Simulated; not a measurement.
# HgEu, LDA with spin-orbit coupling: a self-consistent calculation at fixed positions

Program: an electronic-structure code (development build), plane waves with its own PAW datasets. The cell is a known structure type with other elements put in, at an estimated volume. It was generated, and needn't be a real material.

## Input

Lengths are in Å, energies in eV and positions fractional. Keys for the starting density, mixing and convergence are left out.

```yaml
crystal:
  lattice:
    - [4.025374, 0.0, 0.0]
    - [0.0, 4.025374, 0.0]
    - [0.0, 0.0, 4.025374]
  atoms:
    - { symbol: Hg, position: [0.0, 0.0, 0.0] }
    - { symbol: Eu, position: [0.5, 0.5, 0.5], spin: 7, spin_axis: [1.0, 0.0, 0.0] }
kpoints:
  mp_grid: { grid: [5, 5, 5], shift: [0.5, 0.5, 0.5] }
magnetization:
  noncollinear: true
  spin_orbit: true
scf:
  occupations: { method: fermi_dirac }
hamiltonian:
  pseudopotentials: { kind: paw_fr }
  xc: lda
basis:
  ecutwfc: 420
```

## Result

- Free energy: -22137.1032 eV per cell, -11068.5516 eV per atom (its zero depends on the PAW datasets)
- Energy extrapolated to zero smearing: -22137.0582 eV per cell
- Valence electrons: 37
- k-points at the start of the run: 18
- Spin: spinor wavefunctions
- Total spin moment of the cell: about (7.0, 0.0, 0.0) μB

Electrons near each atom are the smooth valence density's integral over a sphere (radii in Å: Hg 1.40, Eu 1.40). The spheres may overlap, only waves up to 11 Å⁻¹ are summed, and the values aren't ionic charges. The spin moments are the program's own, under a smooth weight round each atom that overlaps its neighbours', so an atom can show some of a neighbour's spin and they needn't add up to the total.

| Atom | Electrons | Spin moment (x, y, z), μB |
|---|---|---|
| Hg 1 | 18.57 | 0.01, 0.00, 0.00 |
| Eu 2 | 14.71 | 6.36, 0.00, 0.00 |

Long-wave Fourier components of the smooth valence density, as its integral over the cell times exp(-iG·r), in electrons:

| h k l | d, Å | Re | Im |
|---|---|---|---|
| 0 0 1 | 4.025 | 3.30 | 0.00 |
| 0 1 0 | 4.025 | 3.30 | 0.00 |
| 1 0 0 | 4.025 | 3.30 | 0.00 |
| 0 1 1 | 2.846 | 21.2 | 0.00 |
| 0 1 -1 | 2.846 | 21.2 | 0.00 |
| 1 0 1 | 2.846 | 21.2 | 0.00 |
| 1 0 -1 | 2.846 | 21.2 | 0.00 |
| 1 1 0 | 2.846 | 21.2 | 0.00 |
| 1 -1 0 | 2.846 | 21.2 | 0.00 |
| 1 1 1 | 2.324 | 1.98 | 0.00 |
| 1 1 -1 | 2.324 | 1.98 | 0.00 |
| 1 -1 1 | 2.324 | 1.98 | 0.00 |
| 1 -1 -1 | 2.324 | 1.98 | 0.00 |
| 0 0 2 | 2.013 | 13.9 | 0.00 |

This state isn't known to be the ground state.
